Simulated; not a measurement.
# BPrPd3, PBE: a self-consistent calculation at fixed positions

Program: an electronic-structure code (development build), plane waves with its own PAW datasets. The cell is strained, with displaced atoms. It was generated, and needn't be a real material.

## Input

Lengths are in Å, energies in eV and positions fractional. Keys for the starting density, mixing and convergence are left out.

```yaml
crystal:
  lattice:
    - [4.341968, 0.025772, -0.007514]
    - [0.025772, 4.260223, -0.011738]
    - [-0.007514, -0.011738, 4.28447]
  atoms:
    - { symbol: B, position: [0.531842, 0.505517, 0.48322] }
    - { symbol: Pr, position: [0.980205, 0.980551, 0.006169] }
    - { symbol: Pd, position: [0.004869, 0.482076, 0.50683] }
    - { symbol: Pd, position: [0.500754, 0.997853, 0.513665] }
    - { symbol: Pd, position: [0.496446, 0.475452, 0.987845] }
kpoints:
  mp_grid: { grid: [4, 4, 4], shift: [0.0, 0.5, 0.0] }
magnetization:
  spin_polarized: false
scf:
  occupations: { method: fermi_dirac }
  lower_state_search: "off"
hamiltonian:
  pseudopotentials: { kind: paw }
  xc: pbe
basis:
  ecutwfc: 420
```

## Result

- Free energy: -28010.9841 eV per cell, -5602.1968 eV per atom (its zero depends on the PAW datasets)
- Energy extrapolated to zero smearing: -28010.7327 eV per cell
- Valence electrons: 70
- k-points at the start of the run: 32
- Spin: not polarised

Electrons near each atom are the smooth valence density's integral over a sphere (radii in Å: B 1.15, Pr 1.40, Pd 1.40). The spheres may overlap, only waves up to 11 Å⁻¹ are summed, and the values aren't ionic charges.

| Atom | Electrons |
|---|---|
| B 1 | 3.13 |
| Pr 2 | 10.47 |
| Pd 3 | 17.50 |
| Pd 4 | 17.52 |
| Pd 5 | 17.51 |

Long-wave Fourier components of the smooth valence density, as its integral over the cell times exp(-iG·r), in electrons:

| h k l | d, Å | Re | Im |
|---|---|---|---|
| 1 0 0 | 4.342 | -8.20 | 0.78 |
| 0 0 1 | 4.284 | -8.12 | 2.41 |
| 0 1 0 | 4.260 | -7.95 | -2.55 |
| 1 1 0 | 3.059 | -5.07 | 2.05 |
| 1 0 -1 | 3.055 | -4.89 | 1.93 |
| 1 0 1 | 3.044 | -4.72 | -1.01 |
| 0 1 -1 | 3.029 | -4.86 | 0.42 |
| 1 -1 0 | 3.023 | -4.73 | 0.13 |
| 0 1 1 | 3.013 | -4.44 | -0.45 |
| 1 1 -1 | 2.497 | 32.3 | 4.64 |
| 1 1 1 | 2.482 | 31.9 | 3.05 |
| 1 -1 1 | 2.472 | 32.0 | -3.43 |
| 1 -1 -1 | 2.468 | 31.9 | -1.89 |
| 2 0 0 | 2.171 | 28.3 | 0.27 |

This state isn't known to be the ground state.
